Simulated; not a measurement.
# Lu, r2SCAN: a self-consistent calculation at fixed positions

Program: an electronic-structure code (development build), plane waves with its own PAW datasets. The cell is a known structure type with other elements put in, at an estimated volume. It was generated, and needn't be a real material.

## Input

Lengths are in Å, energies in eV and positions fractional. Keys for the starting density, mixing and convergence are left out.

```yaml
crystal:
  lattice:
    - [0.0, 2.311568, 2.311568]
    - [2.311568, 0.0, 2.311568]
    - [2.311568, 2.311568, 0.0]
  atoms:
    - { symbol: Lu, position: [0.0, 0.0, 0.0] }
kpoints:
  mp_grid: { grid: [7, 7, 7], shift: [0.0, 0.0, 0.0] }
magnetization:
  spin_polarized: false
scf:
  occupations: { method: gaussian, width: 0.0677 }
  lower_state_search: "off"
hamiltonian:
  pseudopotentials: { kind: paw }
  xc: r2scan
basis:
  ecutwfc: 500
```

## Result

- Free energy: -14743.5427 eV per cell, -14743.5427 eV per atom (its zero depends on the PAW datasets)
- Energy extrapolated to zero smearing: -14743.5417 eV per cell
- Valence electrons: 25
- k-points at the start of the run: 20
- Spin: not polarised

Electrons near each atom are the smooth valence density's integral over a sphere (radii in Å: Lu 1.40). The spheres may overlap, only waves up to 11 Å⁻¹ are summed, and the values aren't ionic charges.

| Atom | Electrons |
|---|---|
| Lu 1 | 23.03 |

Long-wave Fourier components of the smooth valence density, as its integral over the cell times exp(-iG·r), in electrons:

| h k l | d, Å | Re | Im |
|---|---|---|---|
| 0 0 1 | 2.669 | 15.9 | 0.00 |
| 0 1 0 | 2.669 | 15.9 | 0.00 |
| 1 0 0 | 2.669 | 15.9 | 0.00 |
| 1 1 1 | 2.669 | 15.9 | 0.00 |
| 0 1 1 | 2.312 | 14.4 | 0.00 |
| 1 0 1 | 2.312 | 14.4 | 0.00 |
| 1 1 0 | 2.312 | 14.4 | 0.00 |
| 0 1 -1 | 1.635 | 9.84 | 0.00 |
| 1 0 -1 | 1.635 | 9.84 | 0.00 |
| 1 1 2 | 1.635 | 9.84 | 0.00 |
| 1 2 1 | 1.635 | 9.84 | 0.00 |
| 1 -1 0 | 1.635 | 9.84 | 0.00 |
| 2 1 1 | 1.635 | 9.84 | 0.00 |
| 0 1 2 | 1.394 | 7.47 | 0.00 |

This state isn't known to be the ground state.
